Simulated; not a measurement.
# Fe2Br4Cu4La2, a composed functional: a self-consistent calculation at fixed positions

Program: an electronic-structure code (development build), plane waves with its own PAW datasets. The cell is a stack of two films. It was generated, and needn't be a real material.

## Input

Lengths are in Å, energies in eV and positions fractional. Keys for the starting density, mixing and convergence are left out.

```yaml
crystal:
  lattice:
    - [3.826644, 0.006525, -0.054507]
    - [-0.969139, -12.118964, -0.006319]
    - [-0.101763, 0.011516, 7.064516]
  atoms:
    - { symbol: Fe, position: [0.85368, 0.694522, 0.167655] }
    - { symbol: Fe, position: [0.105941, 0.178407, 0.43635] }
    - { symbol: Br, position: [0.424939, 0.855368, 0.095187] }
    - { symbol: Br, position: [0.642994, 0.318163, 0.339479] }
    - { symbol: Br, position: [0.10793, 0.109599, 0.062044] }
    - { symbol: Br, position: [0.346875, 0.570974, 0.268326] }
    - { symbol: Cu, position: [0.26936, 0.455194, 0.565274] }
    - { symbol: Cu, position: [0.312615, 0.130533, 0.768243] }
    - { symbol: Cu, position: [0.317992, 0.909812, 0.721799] }
    - { symbol: Cu, position: [0.416804, 0.552251, 0.895345] }
    - { symbol: La, position: [0.823196, 0.670377, 0.614532] }
    - { symbol: La, position: [0.79931, 0.327974, 0.815776] }
kpoints:
  mp_grid: { grid: [5, 2, 3], shift: [0.5, 0.5, 0.0] }
magnetization:
  spin_polarized: false
scf:
  occupations: { method: fermi_dirac, width: 0.0374 }
  lower_state_search: "off"
hamiltonian:
  pseudopotentials: { kind: paw }
  xc: { exchange: r2scan, correlation: pbe }
basis:
  ecutwfc: 500
```

## Result

- Free energy: -59185.3102 eV per cell, -4932.1092 eV per atom (its zero depends on the PAW datasets)
- Energy extrapolated to zero smearing: -59185.2862 eV per cell
- Valence electrons: 158
- k-points at the start of the run: 15
- Spin: not polarised

Electrons near each atom are the smooth valence density's integral over a sphere (radii in Å: Fe 1.40, Br 1.40, Cu 1.40, La 1.40). The spheres may overlap, only waves up to 11 Å⁻¹ are summed, and the values aren't ionic charges.

| Atom | Electrons |
|---|---|
| Fe 1 | 15.19 |
| Fe 2 | 15.02 |
| Br 3 | 6.04 |
| Br 4 | 6.11 |
| Br 5 | 6.19 |
| Br 6 | 6.24 |
| Cu 7 | 18.40 |
| Cu 8 | 18.53 |
| Cu 9 | 18.03 |
| Cu 10 | 18.31 |
| La 11 | 8.12 |
| La 12 | 8.12 |

Long-wave Fourier components of the smooth valence density, as its integral over the cell times exp(-iG·r), in electrons:

| h k l | d, Å | Re | Im |
|---|---|---|---|
| 0 1 0 | 12.117 | -14.7 | -4.35 |
| 0 0 1 | 7.062 | -6.25 | 32.4 |
| 0 1 -1 | 6.111 | -7.02 | 10.7 |
| 0 1 1 | 6.093 | 12.9 | 27.9 |
| 0 2 0 | 6.059 | 5.67 | -24.0 |
| 0 2 -1 | 4.606 | 9.74 | -37.4 |
| 0 2 1 | 4.591 | -7.24 | 15.1 |
| 0 3 0 | 4.039 | -27.1 | 7.39 |
| 1 0 0 | 3.813 | -11.9 | -45.2 |
| 1 -1 0 | 3.725 | 25.3 | -4.99 |
| 1 1 0 | 3.555 | -8.99 | -19.4 |
| 0 0 2 | 3.531 | -17.1 | -3.51 |
| 0 3 -1 | 3.511 | 19.4 | 29.1 |
| 0 3 1 | 3.501 | 0.60 | -10.8 |

This state isn't known to be the ground state.
